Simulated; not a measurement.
# CaTiO3, a composed functional: a self-consistent calculation at fixed positions

Program: an electronic-structure code (development build), plane waves with its own PAW datasets. The cell is strained, with displaced atoms. It was generated, and needn't be a real material.

## Input

Lengths are in Å, energies in eV and positions fractional. Keys for the starting density, mixing and convergence are left out.

```yaml
crystal:
  lattice:
    - [3.925365, 0.002814, -1.9e-05]
    - [0.002814, 3.917559, -0.033276]
    - [-1.9e-05, -0.033276, 3.916309]
  atoms:
    - { symbol: Ca, position: [0.978324, 0.017984, 0.025959] }
    - { symbol: Ti, position: [0.49513, 0.510269, 0.491094], spin: 1.0 }
    - { symbol: O, position: [0.99954, 0.520096, 0.506569] }
    - { symbol: O, position: [0.480649, 0.012436, 0.512932] }
    - { symbol: O, position: [0.509147, 0.495245, 0.001858] }
kpoints:
  mp_grid: { grid: [3, 3, 3], shift: [0, 0, 0] }
magnetization:
  spin_polarized: true
scf:
  occupations: { method: fermi_dirac }
hamiltonian:
  pseudopotentials: { kind: paw }
  xc:
    exchange: pbe
    correlation: pbe
    exx: { coeff: 0.431, omega: 0.128 }
basis:
  ecutwfc: 420
```

## Result

The hybrid ran on the mesh above. Its free energy and density were then corrected to a 5×5×5 mesh, by adding the change that a PBE run showed between the two meshes.

- Free energy: -6026.9237 eV per cell, -1205.3847 eV per atom (its zero depends on the PAW datasets)
- Valence electrons: 40
- k-points at the start of the run: 14
- Spin: collinear, with every site's spin moment under 0.01 μB

Electrons near each atom are the smooth valence density's integral over a sphere (radii in Å: Ca 1.40, Ti 1.40, O 0.95). The spheres may overlap, only waves up to 11 Å⁻¹ are summed, and the values aren't ionic charges.

| Atom | Electrons |
|---|---|
| Ca 1 | 8.26 |
| Ti 2 | 11.83 |
| O 3 | 5.79 |
| O 4 | 5.79 |
| O 5 | 5.80 |

Long-wave Fourier components of the smooth valence density, as the integral over the cell of the density times exp(-iG·r), in electrons:

| h k l | d, Å | Re | Im |
|---|---|---|---|
| 1 0 0 | 3.925 | -6.90 | 0.34 |
| 0 1 0 | 3.917 | -6.89 | -0.13 |
| 0 0 1 | 3.916 | -6.94 | -1.00 |
| 0 1 -1 | 2.793 | 7.41 | -1.11 |
| 1 1 0 | 2.775 | 7.47 | 0.13 |
| 1 0 1 | 2.772 | 7.41 | 1.09 |
| 1 0 -1 | 2.772 | 7.11 | 2.25 |
| 1 -1 0 | 2.771 | 7.33 | 0.11 |
| 0 1 1 | 2.746 | 7.16 | -1.57 |
| 1 1 -1 | 2.277 | 9.52 | 1.38 |
| 1 -1 1 | 2.275 | 9.59 | -0.08 |
| 1 1 1 | 2.251 | 9.38 | -1.57 |
| 1 -1 -1 | 2.249 | 8.92 | 2.79 |
| 2 0 0 | 1.963 | 16.7 | 1.59 |

This state isn't known to be the ground state. A hybrid can settle in a wrong state on a partly filled d or f shell, so these values are doubtful.
